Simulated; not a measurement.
# ZnPtC6N6, a composed functional: a self-consistent calculation at fixed positions

Program: an electronic-structure code (development build), plane waves with its own PAW datasets. The cell is strained, with displaced atoms. It was generated, and needn't be a real material.

## Input

Lengths are in Å, energies in eV and positions fractional. Keys for the starting density, mixing and convergence are left out.

```yaml
crystal:
  lattice:
    - [-0.00044531, 5.47878125, 5.30861028]
    - [5.19230204, -0.04419106, 5.35235603]
    - [5.08661439, 5.41683935, 0.06149659]
  atoms:
    - { symbol: Zn, position: [0.50455866, 0.50110322, 0.49699896] }
    - { symbol: Pt, position: [0.99287839, 0.00777835, 0.00137702] }
    - { symbol: C, position: [0.19571661, 0.19178909, 0.80451403] }
    - { symbol: C, position: [0.80174767, 0.80988972, 0.19157033] }
    - { symbol: C, position: [0.80640517, 0.1867772, 0.19656882] }
    - { symbol: C, position: [0.18392749, 0.80938955, 0.81077287] }
    - { symbol: C, position: [0.18677912, 0.80652595, 0.19749147] }
    - { symbol: C, position: [0.80702534, 0.19233901, 0.80637174] }
    - { symbol: "N", position: [0.29836415, 0.29457767, 0.70094234] }
    - { symbol: "N", position: [0.70549621, 0.7011431, 0.29515739] }
    - { symbol: "N", position: [0.69858077, 0.29970454, 0.30446351] }
    - { symbol: "N", position: [0.30037272, 0.70130442, 0.70661641] }
    - { symbol: "N", position: [0.29911198, 0.6996874, 0.29716625] }
    - { symbol: "N", position: [0.69804272, 0.29935135, 0.70812425] }
kpoints:
  mp_grid: { grid: [3, 3, 3], shift: [0.5, 0.0, 0.5] }
magnetization:
  spin_polarized: false
scf:
  occupations: { method: fermi_dirac }
  lower_state_search: "off"
hamiltonian:
  pseudopotentials: { kind: paw }
  xc: { exchange: r2scan, correlation: pbesol }
basis:
  ecutwfc: 500
```

## Result

- Free energy: -19706.4783 eV per cell, -1407.6056 eV per atom (its zero depends on the PAW datasets)
- Energy extrapolated to zero smearing: -19706.4783 eV per cell
- Valence electrons: 84
- k-points at the start of the run: 14
- Spin: not polarised

Electrons near each atom are the smooth valence density's integral over a sphere (radii in Å: Zn 1.40, Pt 1.40, C 1.06, N 1.02). The spheres may overlap, only waves up to 11 Å⁻¹ are summed, and the values aren't ionic charges.

| Atom | Electrons |
|---|---|
| Zn 1 | 11.38 |
| Pt 2 | 17.67 |
| C 3 | 4.95 |
| C 4 | 4.94 |
| C 5 | 4.87 |
| C 6 | 4.97 |
| C 7 | 4.58 |
| C 8 | 4.72 |
| N 9 | 5.53 |
| N 10 | 5.54 |
| N 11 | 5.43 |
| N 12 | 5.53 |
| N 13 | 5.32 |
| N 14 | 5.39 |

Long-wave Fourier components of the smooth valence density, as its integral over the cell times exp(-iG·r), in electrons:

| h k l | d, Å | Re | Im |
|---|---|---|---|
| 0 1 0 | 6.194 | 4.04 | -0.71 |
| 1 1 1 | 6.125 | 4.16 | 0.15 |
| 1 0 0 | 6.122 | 3.78 | 1.13 |
| 0 0 1 | 6.028 | 3.92 | -0.26 |
| 1 0 1 | 5.469 | 44.2 | 0.36 |
| 1 1 0 | 5.299 | 43.7 | 0.08 |
| 0 1 1 | 5.138 | 43.6 | -0.30 |
| 2 1 1 | 3.812 | 14.1 | -0.25 |
| 0 1 -1 | 3.799 | 14.1 | -0.45 |
| 1 -1 0 | 3.783 | 14.7 | 0.65 |
| 1 2 1 | 3.727 | 14.0 | -1.02 |
| 1 1 2 | 3.708 | 13.9 | 0.71 |
| 1 0 -1 | 3.652 | 13.9 | 0.33 |
| 1 -1 1 | 3.291 | 3.65 | 1.05 |

This state isn't known to be the ground state.
